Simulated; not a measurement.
# PtAl2, a composed functional: a self-consistent calculation at fixed positions

Program: an electronic-structure code (development build), plane waves with its own PAW datasets. The cell is a slab in vacuum. It was generated, and needn't be a real material.

## Input

Lengths are in Å, energies in eV and positions fractional. Keys for the starting density, mixing and convergence are left out.

```yaml
crystal:
  lattice:
    - [4.007737, 0.0, 0.0]
    - [2.052091, -3.559956, 0.0]
    - [0.0, 0.0, 13.541333]
  atoms:
    - { symbol: Pt, position: [0.125359, 0.164678, 0.119009] }
    - { symbol: Al, position: [0.490884, 0.510096, 0.191565] }
    - { symbol: Al, position: [0.884707, 0.836141, 0.065588] }
kpoints:
  mp_grid: { grid: [5, 5, 1], shift: [0.0, 0.5, 0.0] }
magnetization:
  spin_polarized: false
scf:
  occupations: { method: fermi_dirac }
  lower_state_search: "off"
hamiltonian:
  pseudopotentials: { kind: paw }
  xc:
    exchange: { pbe: { weight: 1.0, kappa: 0.581, mu: 0.2158 } }
    correlation: pbe
basis:
  ecutwfc: 420
```

## Result

- Free energy: -13577.2989 eV per cell, -4525.7663 eV per atom (its zero depends on the PAW datasets)
- Energy extrapolated to zero smearing: -13577.2678 eV per cell
- Valence electrons: 24
- k-points at the start of the run: 13
- Spin: not polarised

Electrons near each atom are the smooth valence density's integral over a sphere (radii in Å: Pt 1.40, Al 1.40). The spheres may overlap, only waves up to 11 Å⁻¹ are summed, and the values aren't ionic charges.

| Atom | Electrons |
|---|---|
| Pt 1 | 17.31 |
| Al 2 | 2.13 |
| Al 3 | 2.53 |

Long-wave Fourier components of the smooth valence density, as its integral over the cell times exp(-iG·r), in electrons:

| h k l | d, Å | Re | Im |
|---|---|---|---|
| 0 0 1 | 13.541 | 16.4 | -15.6 |
| 0 0 2 | 6.771 | 1.09 | -19.3 |
| 0 0 3 | 4.514 | -9.77 | -11.9 |
| 0 1 0 | 3.560 | 6.04 | -10.0 |
| 1 1 0 | 3.513 | -2.35 | -11.3 |
| 1 0 0 | 3.472 | 8.57 | -8.26 |
| 0 1 1 | 3.443 | -2.19 | -10.9 |
| 0 1 -1 | 3.443 | 11.4 | -3.34 |
| 1 1 1 | 3.400 | -9.60 | -6.60 |
| 1 1 -1 | 3.400 | 5.72 | -9.40 |
| 0 0 4 | 3.385 | -12.0 | -1.80 |
| 1 0 1 | 3.363 | 0.83 | -11.3 |
| 1 0 -1 | 3.363 | 12.0 | -0.40 |
| 0 1 2 | 3.151 | -8.31 | -6.09 |

This state isn't known to be the ground state.
